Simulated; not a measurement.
# Br6Ru2, a composed functional: a self-consistent calculation at fixed positions

Program: an electronic-structure code (development build), plane waves with its own PAW datasets. The cell is a slab in vacuum. It was generated, and needn't be a real material.

## Input

Lengths are in Å, energies in eV and positions fractional. Keys for the starting density, mixing and convergence are left out.

```yaml
crystal:
  lattice:
    - [6.353004, 0.0, 0.0]
    - [0.039129, 5.770476, 0.0]
    - [0.0, 0.0, 20.87451628]
  atoms:
    - { symbol: Br, position: [0.921154, 0.243616, 0.40719507] }
    - { symbol: Br, position: [0.22329, 0.749676, 0.41288566] }
    - { symbol: Br, position: [0.908814, 0.168559, 0.59018436] }
    - { symbol: Br, position: [0.735178, 0.717721, 0.51114351] }
    - { symbol: Br, position: [0.433035, 0.200545, 0.50917894] }
    - { symbol: Br, position: [0.279239, 0.673661, 0.58277811] }
    - { symbol: Ru, position: [0.58786, 0.93676, 0.58885938] }
    - { symbol: Ru, position: [0.597904, 0.43272, 0.59280494] }
kpoints:
  mp_grid: { grid: [3, 3, 1], shift: [0.0, 0.5, 0.0] }
magnetization:
  spin_polarized: false
scf:
  occupations: { method: fermi_dirac, width: 0.0133 }
  lower_state_search: "off"
hamiltonian:
  pseudopotentials: { kind: paw }
  xc: { exchange: rpw86, correlation: lyp }
efield:
  axis: 3
  dipole_correction: true
  amplitude: 0.083
basis:
  ecutwfc: 420
```

## Result

- Free energy: -28740.9407 eV per cell, -3592.6176 eV per atom (its zero depends on the PAW datasets)
- Energy extrapolated to zero smearing: -28740.9312 eV per cell
- Valence electrons: 74
- k-points at the start of the run: 5
- Spin: not polarised

Electrons near each atom are the smooth valence density's integral over a sphere (radii in Å: Br 1.40, Ru 1.40). The spheres may overlap, only waves up to 11 Å⁻¹ are summed, and the values aren't ionic charges.

| Atom | Electrons |
|---|---|
| Br 1 | 5.77 |
| Br 2 | 5.76 |
| Br 3 | 6.13 |
| Br 4 | 6.17 |
| Br 5 | 6.07 |
| Br 6 | 6.13 |
| Ru 7 | 15.22 |
| Ru 8 | 15.04 |

Long-wave Fourier components of the smooth valence density, as its integral over the cell times exp(-iG·r), in electrons:

| h k l | d, Å | Re | Im |
|---|---|---|---|
| 0 0 1 | 20.875 | -63.6 | 17.5 |
| 0 0 2 | 10.437 | 37.0 | -28.9 |
| 0 0 3 | 6.958 | -5.23 | 30.6 |
| 1 0 0 | 6.353 | -19.2 | 13.3 |
| 1 0 1 | 6.078 | 8.18 | -25.3 |
| 1 0 -1 | 6.078 | 25.8 | 2.61 |
| 0 1 0 | 5.771 | 1.06 | -0.11 |
| 0 1 1 | 5.562 | -0.90 | -0.32 |
| 0 1 -1 | 5.562 | -1.25 | -0.10 |
| 1 0 2 | 5.427 | 3.40 | 29.2 |
| 1 0 -2 | 5.427 | -25.3 | -16.4 |
| 0 0 4 | 5.219 | -19.8 | -23.2 |
| 0 1 2 | 5.050 | 0.86 | 0.99 |
| 0 1 -2 | 5.050 | 1.27 | 0.87 |

This state isn't known to be the ground state.
